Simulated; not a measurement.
# Ti2N2Br2, a composed functional: a self-consistent calculation at fixed positions

Program: an electronic-structure code (development build), plane waves with its own PAW datasets. The cell is strained, with displaced atoms. It was generated, and needn't be a real material.

## Input

Lengths are in Å, energies in eV and positions fractional. Keys for the starting density, mixing and convergence are left out.

```yaml
crystal:
  lattice:
    - [3.947381, 0.081015, -0.080701]
    - [0.069091, 3.339129, 0.013363]
    - [-0.171225, 0.033247, 8.504176]
  atoms:
    - { symbol: Ti, position: [0.974821, 0.482657, 0.091459] }
    - { symbol: Ti, position: [0.490536, 0.978206, 0.931178] }
    - { symbol: "N", position: [0.018164, 0.045565, 0.960342] }
    - { symbol: "N", position: [0.449792, 0.495859, 0.050421] }
    - { symbol: Br, position: [0.940397, 0.956825, 0.327217] }
    - { symbol: Br, position: [0.493564, 0.512356, 0.67344] }
kpoints:
  mp_grid: { grid: [5, 5, 2], shift: [0.0, 0.5, 0.5] }
magnetization:
  spin_polarized: false
scf:
  occupations: { method: gaussian, width: 0.0272 }
  lower_state_search: "off"
hamiltonian:
  pseudopotentials: { kind: paw }
  xc: { exchange: b88, correlation: lyp }
basis:
  ecutwfc: 420
```

## Result

- Free energy: -11379.8042 eV per cell, -1896.6340 eV per atom (its zero depends on the PAW datasets)
- Energy extrapolated to zero smearing: -11379.8042 eV per cell
- Valence electrons: 48
- k-points at the start of the run: 25
- Spin: not polarised

Electrons near each atom are the smooth valence density's integral over a sphere (radii in Å: Ti 1.40, N 1.02, Br 1.40). The spheres may overlap, only waves up to 11 Å⁻¹ are summed, and the values aren't ionic charges.

| Atom | Electrons |
|---|---|
| Ti 1 | 11.71 |
| Ti 2 | 11.68 |
| N 3 | 5.06 |
| N 4 | 5.08 |
| Br 5 | 6.10 |
| Br 6 | 6.05 |

Long-wave Fourier components of the smooth valence density, as the integral over the cell of the density times exp(-iG·r), in electrons:

| h k l | d, Å | Re | Im |
|---|---|---|---|
| 0 0 1 | 8.499 | 22.6 | -1.64 |
| 0 0 2 | 4.249 | 11.4 | -1.87 |
| 1 0 0 | 3.942 | -0.20 | 0.46 |
| 1 0 -1 | 3.633 | -2.31 | 10.7 |
| 1 0 1 | 3.522 | 1.66 | -13.3 |
| 0 1 0 | 3.337 | -0.31 | 0.25 |
| 0 1 1 | 3.116 | 0.32 | 2.33 |
| 0 1 -1 | 3.096 | 0.53 | -4.98 |
| 1 0 -2 | 2.951 | -1.27 | 2.41 |
| 1 0 2 | 2.833 | -1.18 | -5.55 |
| 0 0 3 | 2.833 | 10.4 | -0.68 |
| 0 1 2 | 2.636 | 0.43 | 16.5 |
| 0 1 -2 | 2.613 | 2.93 | -18.3 |
| 1 1 0 | 2.601 | -2.94 | -1.96 |

This state isn't known to be the ground state.
